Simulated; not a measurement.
# La9N3Br3, r2SCAN: a self-consistent calculation at fixed positions

Program: an electronic-structure code (development build), plane waves with its own PAW datasets. The cell is a slab in vacuum. It was generated, and needn't be a real material.

## Input

Lengths are in Å, energies in eV and positions fractional. Keys for the starting density, mixing and convergence are left out.

```yaml
crystal:
  lattice:
    - [7.605703, 0.0, 0.0]
    - [0.006959, 5.377814, 0.0]
    - [0.0, 0.0, 19.993063]
  atoms:
    - { symbol: La, position: [0.616385, 0.520652, 0.131383] }
    - { symbol: La, position: [0.099499, 0.491319, 0.334453] }
    - { symbol: La, position: [0.566051, 0.540086, 0.526194] }
    - { symbol: La, position: [0.356784, 0.013643, 0.049097] }
    - { symbol: La, position: [0.876721, 0.02007, 0.238714] }
    - { symbol: La, position: [0.360513, 0.000272, 0.430184] }
    - { symbol: La, position: [0.109802, 0.524675, 0.144992] }
    - { symbol: La, position: [0.623786, 0.433133, 0.320253] }
    - { symbol: La, position: [0.117858, 0.483895, 0.533261] }
    - { symbol: "N", position: [0.347035, 0.498281, 0.042242] }
    - { symbol: "N", position: [0.89866, 0.461124, 0.260291] }
    - { symbol: "N", position: [0.33917, 0.530044, 0.441728] }
    - { symbol: Br, position: [0.895929, 0.96099, 0.045035] }
    - { symbol: Br, position: [0.372395, 0.01105, 0.243058] }
    - { symbol: Br, position: [0.874294, 0.016198, 0.415267] }
kpoints:
  mp_grid: { grid: [3, 4, 1], shift: [0.5, 0.5, 0.0] }
magnetization:
  spin_polarized: false
scf:
  occupations: { method: fermi_dirac }
  lower_state_search: "off"
hamiltonian:
  pseudopotentials: { kind: paw }
  xc: r2scan
basis:
  ecutwfc: 500
```

## Result

- Free energy: -65921.7556 eV per cell, -4394.7837 eV per atom (its zero depends on the PAW datasets)
- Energy extrapolated to zero smearing: -65921.3899 eV per cell
- Valence electrons: 135
- k-points at the start of the run: 6
- Spin: not polarised

Electrons near each atom are the smooth valence density's integral over a sphere (radii in Å: La 1.40, N 1.02, Br 1.40). The spheres may overlap, only waves up to 11 Å⁻¹ are summed, and the values aren't ionic charges.

| Atom | Electrons |
|---|---|
| La 1 | 8.18 |
| La 2 | 8.40 |
| La 3 | 8.21 |
| La 4 | 8.12 |
| La 5 | 8.28 |
| La 6 | 8.21 |
| La 7 | 8.18 |
| La 8 | 8.26 |
| La 9 | 8.17 |
| N 10 | 4.56 |
| N 11 | 4.89 |
| N 12 | 4.72 |
| Br 13 | 6.03 |
| Br 14 | 5.99 |
| Br 15 | 6.01 |

Long-wave Fourier components of the smooth valence density, as its integral over the cell times exp(-iG·r), in electrons:

| h k l | d, Å | Re | Im |
|---|---|---|---|
| 0 0 1 | 19.993 | -15.1 | -70.0 |
| 0 0 2 | 9.996 | 13.8 | -6.76 |
| 1 0 0 | 7.606 | -2.05 | -10.5 |
| 1 0 1 | 7.109 | 3.35 | -2.39 |
| 1 0 -1 | 7.109 | -1.02 | 7.23 |
| 0 0 3 | 6.664 | -6.05 | -11.9 |
| 1 0 2 | 6.053 | -14.8 | -16.5 |
| 1 0 -2 | 6.053 | -12.8 | -18.7 |
| 0 1 0 | 5.378 | -19.5 | -1.82 |
| 0 1 1 | 5.193 | 8.64 | 8.44 |
| 0 1 -1 | 5.193 | 16.4 | -4.32 |
| 1 0 3 | 5.012 | -10.5 | 12.0 |
| 1 0 -3 | 5.012 | 14.9 | -8.56 |
| 0 0 4 | 4.998 | 11.8 | -16.1 |

This state isn't known to be the ground state.
